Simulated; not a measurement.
# W3S6Ni, a composed functional +U: a self-consistent calculation at fixed positions

Program: an electronic-structure code (development build), plane waves with its own PAW datasets. The cell is a known structure type with other elements put in, at an estimated volume. It was generated, and needn't be a real material.

## Input

Lengths are in Å, energies in eV and positions fractional. Keys for the starting density, mixing and convergence are left out.

```yaml
crystal:
  lattice:
    - [6.01012, 0.0, 0.0]
    - [-3.00506, 5.204917, 0.0]
    - [-3.00506, 1.734972, 5.785251]
  atoms:
    - { symbol: W, position: [0.337, 0.663, 0.011] }
    - { symbol: W, position: [0.663, 0.337, 0.989] }
    - { symbol: S, position: [0.583, 0.76, 0.741] }
    - { symbol: S, position: [0.24, 0.082, 0.741] }
    - { symbol: S, position: [0.918, 0.417, 0.741] }
    - { symbol: S, position: [0.417, 0.24, 0.259] }
    - { symbol: S, position: [0.76, 0.918, 0.259] }
    - { symbol: S, position: [0.082, 0.583, 0.259] }
    - { symbol: W, position: [0.0, 0.0, 0.0] }
    - { symbol: Ni, position: [0.5, 0.5, 0.5] }
kpoints:
  mp_grid: { grid: [4, 4, 3], shift: [0.5, 0.5, 0.5] }
magnetization:
  spin_polarized: false
scf:
  occupations: { method: fermi_dirac }
  lower_state_search: "off"
hamiltonian:
  pseudopotentials: { kind: paw }
  xc:
    exchange: { pbe: { weight: 1.0, kappa: 0.908, mu: 0.1271 } }
    correlation: { pbe: { weight: 1.0, beta: 0.063 } }
  hubbard:
    projectors: all-electron-ortho-atomic
    sites: [{ species: Ni, l: d, u_eff: 6.85 }]
basis:
  ecutwfc: 420
```

## Result

- Free energy: -41858.5816 eV per cell, -4185.8582 eV per atom (its zero depends on the PAW datasets)
- Energy extrapolated to zero smearing: -41858.4983 eV per cell
- Valence electrons: 96
- k-points at the start of the run: 24
- Spin: not polarised

Electrons near each atom are the smooth valence density's integral over a sphere (radii in Å: W 1.40, S 1.32, Ni 1.38). The spheres may overlap, only waves up to 11 Å⁻¹ are summed, and the values aren't ionic charges.

| Atom | Electrons |
|---|---|
| W 1 | 12.31 |
| W 2 | 12.31 |
| S 3 | 5.41 |
| S 4 | 5.41 |
| S 5 | 5.41 |
| S 6 | 5.41 |
| S 7 | 5.41 |
| S 8 | 5.41 |
| W 9 | 12.36 |
| Ni 10 | 17.73 |

Eigenvalues of the Hubbard occupation matrices (for one spin):

- Ni 10 3d: 0.86 0.87 0.89 0.97 0.97

Long-wave Fourier components of the smooth valence density, as its integral over the cell times exp(-iG·r), in electrons:

| h k l | d, Å | Re | Im |
|---|---|---|---|
| 0 0 1 | 5.785 | 16.1 | 0.00 |
| 1 0 0 | 4.986 | -16.0 | 0.00 |
| 1 -1 -1 | 4.986 | -15.9 | 0.00 |
| 0 1 0 | 4.986 | -15.9 | 0.00 |
| 1 0 -1 | 4.464 | 16.4 | 0.00 |
| 1 -1 0 | 4.464 | 16.4 | 0.00 |
| 0 1 1 | 4.464 | 16.4 | 0.00 |
| 0 1 -1 | 3.333 | 13.1 | 0.00 |
| 1 0 1 | 3.333 | 13.1 | 0.00 |
| 1 -1 -2 | 3.333 | 13.1 | 0.00 |
| 1 1 0 | 3.005 | 27.8 | 0.00 |
| 1 -2 -1 | 3.005 | 27.8 | 0.00 |
| 2 -1 -1 | 3.005 | 27.8 | 0.00 |
| 0 0 2 | 2.893 | 19.7 | 0.00 |

This state isn't known to be the ground state.
